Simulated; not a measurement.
# CoFe, LDA: a self-consistent calculation at fixed positions

Program: an electronic-structure code (development build), plane waves with its own PAW datasets. The cell is a known structure type with other elements put in, at an estimated volume, with no exact symmetry. It was generated, and needn't be a real material.

## Input

Lengths are in Å, energies in eV and positions fractional. Keys for the starting density, mixing and convergence are left out.

```yaml
crystal:
  lattice:
    - [2.74216629, 0.04765522, 0.04347704]
    - [-0.04327779, 2.75517124, 0.10400656]
    - [-0.01229893, 0.04659622, 2.83699755]
  atoms:
    - { symbol: Co, position: [0.010819206, 0.988308789, 0.982391153], spin: 2.1, spin_axis: [0.0, 0.0, 1.0] }
    - { symbol: Fe, position: [0.49039159, 0.495491501, 0.504792134], spin: 2.8, spin_axis: [0.86603, 0.0, 0.5] }
kpoints:
  mp_grid: { grid: [7, 6, 6], shift: [0.0, 0.5, 0.0] }
magnetization:
  noncollinear: true
  spin_orbit: false
scf:
  occupations: { method: fermi_dirac, width: 0.1255 }
hamiltonian:
  pseudopotentials: { kind: paw }
  xc: lda
basis:
  ecutwfc: 420
```

## Result

The moments were held by a constraint that the input above leaves out: spin_locking {"lock_directions": true}.

- Free energy: -9482.3641 eV per cell, -4741.1820 eV per atom (its zero depends on the PAW datasets)
- Energy extrapolated to zero smearing: -9482.2790 eV per cell
- Valence electrons: 33
- k-points at the start of the run: 126
- Spin: spinor wavefunctions
- Total spin moment of the cell: about (2.0, 0.0, 2.5) μB

Electrons near each atom are the smooth valence density's integral over a sphere (radii in Å: Co 1.39, Fe 1.40). The spheres may overlap, only waves up to 11 Å⁻¹ are summed, and the values aren't ionic charges. The spin moments are the program's own, under a smooth weight round each atom that overlaps its neighbours', so an atom can show some of a neighbour's spin and they needn't add up to the total.

| Atom | Electrons | Spin moment (x, y, z), μB |
|---|---|---|
| Co 1 | 17.14 | 0.08, 0.00, 1.39 |
| Fe 2 | 16.12 | 1.94, 0.00, 1.15 |

Long-wave Fourier components of the smooth valence density, as its integral over the cell times exp(-iG·r), in electrons:

| h k l | d, Å | Re | Im |
|---|---|---|---|
| 0 0 1 | 2.833 | 1.10 | 1.69 |
| 0 1 0 | 2.753 | 1.14 | 0.58 |
| 1 0 0 | 2.743 | 1.16 | -1.48 |
| 0 1 1 | 2.030 | 18.0 | 1.75 |
| 1 0 1 | 1.982 | 17.7 | 0.65 |
| 1 0 -1 | 1.959 | 17.3 | -0.92 |
| 1 1 0 | 1.945 | 17.4 | 0.77 |
| 1 -1 0 | 1.942 | 17.3 | -1.05 |
| 0 1 -1 | 1.923 | 17.2 | 0.13 |
| 1 1 1 | 1.639 | 1.10 | 0.51 |
| 1 -1 -1 | 1.624 | 0.91 | -2.34 |
| 1 -1 1 | 1.580 | 1.14 | -0.24 |
| 1 1 -1 | 1.570 | 1.14 | -1.52 |
| 0 0 2 | 1.417 | 11.8 | 1.11 |
